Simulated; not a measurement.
# Y2Mn2O6, PBE: a self-consistent calculation at fixed positions

Program: an electronic-structure code (development build), plane waves with its own PAW datasets. The cell matches entry 2300162 of the Crystallography Open Database, at 0.971 times its volume per atom.

## Input

Lengths are in Å, energies in eV and positions fractional. Keys for the starting density, mixing and convergence are left out.

```yaml
crystal:
  lattice:
    - [1.797164, 3.112791, 0.0]
    - [-3.594339, 0.0, 0.0]
    - [0.0, 0.0, 11.241622]
  atoms:
    - { symbol: "Y", position: [0.0, 0.0, 0.0] }
    - { symbol: "Y", position: [0.0, 0.0, 0.5] }
    - { symbol: Mn, position: [0.66667, 0.33334, 0.25] }
    - { symbol: Mn, position: [0.33333, 0.66667, 0.75] }
    - { symbol: O, position: [0.0, 0.0, 0.25] }
    - { symbol: O, position: [0.0, 0.0, 0.75] }
    - { symbol: O, position: [0.66667, 0.33334, 0.08707] }
    - { symbol: O, position: [0.33333, 0.66667, 0.58707] }
    - { symbol: O, position: [0.66667, 0.33334, 0.41293] }
    - { symbol: O, position: [0.33334, 0.66667, 0.91293] }
kpoints:
  mp_grid: { grid: [6, 6, 2], shift: [0.0, 0.0, 0.5] }
magnetization:
  spin_polarized: false
scf:
  occupations: { method: fermi_dirac }
  lower_state_search: "off"
hamiltonian:
  pseudopotentials: { kind: paw }
  xc: pbe
basis:
  ecutwfc: 420
```

## Result

- Free energy: -18907.3281 eV per cell, -1890.7328 eV per atom (its zero depends on the PAW datasets)
- Energy extrapolated to zero smearing: -18907.0441 eV per cell
- Valence electrons: 88
- k-points at the start of the run: 7
- Spin: not polarised

Electrons near each atom are the smooth valence density's integral over a sphere (radii in Å: Y 1.40, Mn 1.40, O 0.95). The spheres may overlap, only waves up to 11 Å⁻¹ are summed, and the values aren't ionic charges.

| Atom | Electrons |
|---|---|
| Y 1 | 9.00 |
| Y 2 | 9.00 |
| Mn 3 | 15.20 |
| Mn 4 | 15.20 |
| O 5 | 5.58 |
| O 6 | 5.58 |
| O 7 | 5.78 |
| O 8 | 5.78 |
| O 9 | 5.78 |
| O 10 | 5.78 |

Long-wave Fourier components of the smooth valence density, as its integral over the cell times exp(-iG·r), in electrons:

| h k l | d, Å | Re | Im |
|---|---|---|---|
| 0 0 2 | 5.621 | -10.2 | 0.00 |
| 1 0 0 | 3.113 | 0.33 | 0.00 |
| 0 1 0 | 3.113 | 0.33 | 0.00 |
| 1 -1 0 | 3.113 | 0.33 | 0.00 |
| 1 0 1 | 3.000 | 26.1 | 0.00 |
| 1 0 -1 | 3.000 | -26.1 | 0.00 |
| 0 1 1 | 3.000 | -26.1 | 0.00 |
| 0 1 -1 | 3.000 | 26.1 | 0.00 |
| 1 -1 1 | 3.000 | -26.1 | 0.00 |
| 1 -1 -1 | 3.000 | 26.1 | 0.00 |
| 0 0 4 | 2.810 | 28.1 | 0.00 |
| 0 1 2 | 2.723 | 6.83 | 0.00 |
| 0 1 -2 | 2.723 | 6.83 | 0.00 |
| 1 0 2 | 2.723 | 6.83 | 0.00 |

This state isn't known to be the ground state.
